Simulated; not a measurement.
# As4S8Na4, PBE: a self-consistent calculation at fixed positions

Program: an electronic-structure code (development build), plane waves with its own PAW datasets. The cell is disordered. It was generated, and needn't be a real material.

## Input

Lengths are in Å, energies in eV and positions fractional. Keys for the starting density, mixing and convergence are left out.

```yaml
crystal:
  lattice:
    - [7.020427, 0.295703, 0.532815]
    - [0.615249, 8.036622, -1.490307]
    - [-0.300419, -0.055242, 6.929134]
  atoms:
    - { symbol: As, position: [0.136379, 0.127675, 0.661973] }
    - { symbol: As, position: [0.191517, 0.926402, 0.254607] }
    - { symbol: As, position: [0.77957, 0.75336, 0.777986] }
    - { symbol: As, position: [0.443647, 0.326964, 0.036332] }
    - { symbol: S, position: [0.785099, 0.260977, 0.826397] }
    - { symbol: S, position: [0.940847, 0.754789, 0.418606] }
    - { symbol: S, position: [0.205432, 0.771793, 0.681577] }
    - { symbol: S, position: [0.356088, 0.005099, 0.927495] }
    - { symbol: Na, position: [0.609248, 0.353659, 0.458435] }
    - { symbol: Na, position: [0.086497, 0.586293, 0.002036] }
    - { symbol: Na, position: [0.545465, 0.952079, 0.515698] }
    - { symbol: Na, position: [0.089454, 0.315502, 0.317904] }
    - { symbol: S, position: [0.367312, 0.637084, 0.330243] }
    - { symbol: S, position: [0.987913, 0.995036, 0.950378] }
    - { symbol: S, position: [0.4891, 0.584786, 0.849308] }
    - { symbol: S, position: [0.655393, 0.044835, 0.130358] }
kpoints:
  mp_grid: { grid: [3, 3, 3], shift: [0.5, 0.5, 0.0] }
magnetization:
  spin_polarized: false
scf:
  occupations: { method: fermi_dirac }
  lower_state_search: "off"
hamiltonian:
  pseudopotentials: { kind: paw }
  xc: pbe
basis:
  ecutwfc: 420
```

## Result

- Free energy: -32583.4936 eV per cell, -2036.4683 eV per atom (its zero depends on the PAW datasets)
- Energy extrapolated to zero smearing: -32583.3254 eV per cell
- Valence electrons: 144
- k-points at the start of the run: 14
- Spin: not polarised

Electrons near each atom are the smooth valence density's integral over a sphere (radii in Å: As 1.40, S 1.32, Na 1.40). The spheres may overlap, only waves up to 11 Å⁻¹ are summed, and the values aren't ionic charges.

| Atom | Electrons |
|---|---|
| As 1 | 13.71 |
| As 2 | 13.66 |
| As 3 | 13.61 |
| As 4 | 13.65 |
| S 5 | 5.04 |
| S 6 | 5.08 |
| S 7 | 5.00 |
| S 8 | 5.10 |
| Na 9 | 8.19 |
| Na 10 | 8.22 |
| Na 11 | 8.23 |
| Na 12 | 8.17 |
| S 13 | 5.06 |
| S 14 | 5.10 |
| S 15 | 5.05 |
| S 16 | 5.08 |

Long-wave Fourier components of the smooth valence density, as the integral over the cell of the density times exp(-iG·r), in electrons:

| h k l | d, Å | Re | Im |
|---|---|---|---|
| 0 1 0 | 7.994 | 16.6 | 0.93 |
| 1 0 0 | 7.000 | 0.94 | -17.0 |
| 0 0 1 | 6.796 | 6.03 | 5.88 |
| 0 1 -1 | 5.769 | -1.70 | -5.36 |
| 1 1 0 | 5.581 | 3.70 | 1.11 |
| 1 0 1 | 5.011 | -20.8 | 0.89 |
| 1 -1 0 | 5.000 | 14.9 | -18.3 |
| 1 0 -1 | 4.752 | 14.0 | -5.65 |
| 0 1 1 | 4.737 | -16.4 | 0.04 |
| 1 1 -1 | 4.530 | -5.82 | 31.4 |
| 1 -1 1 | 4.378 | 0.02 | 12.6 |
| 1 1 1 | 4.124 | 7.90 | 9.72 |
| 0 2 0 | 3.997 | -8.29 | 10.3 |
| 0 2 -1 | 3.787 | -17.7 | 7.41 |

This state isn't known to be the ground state.
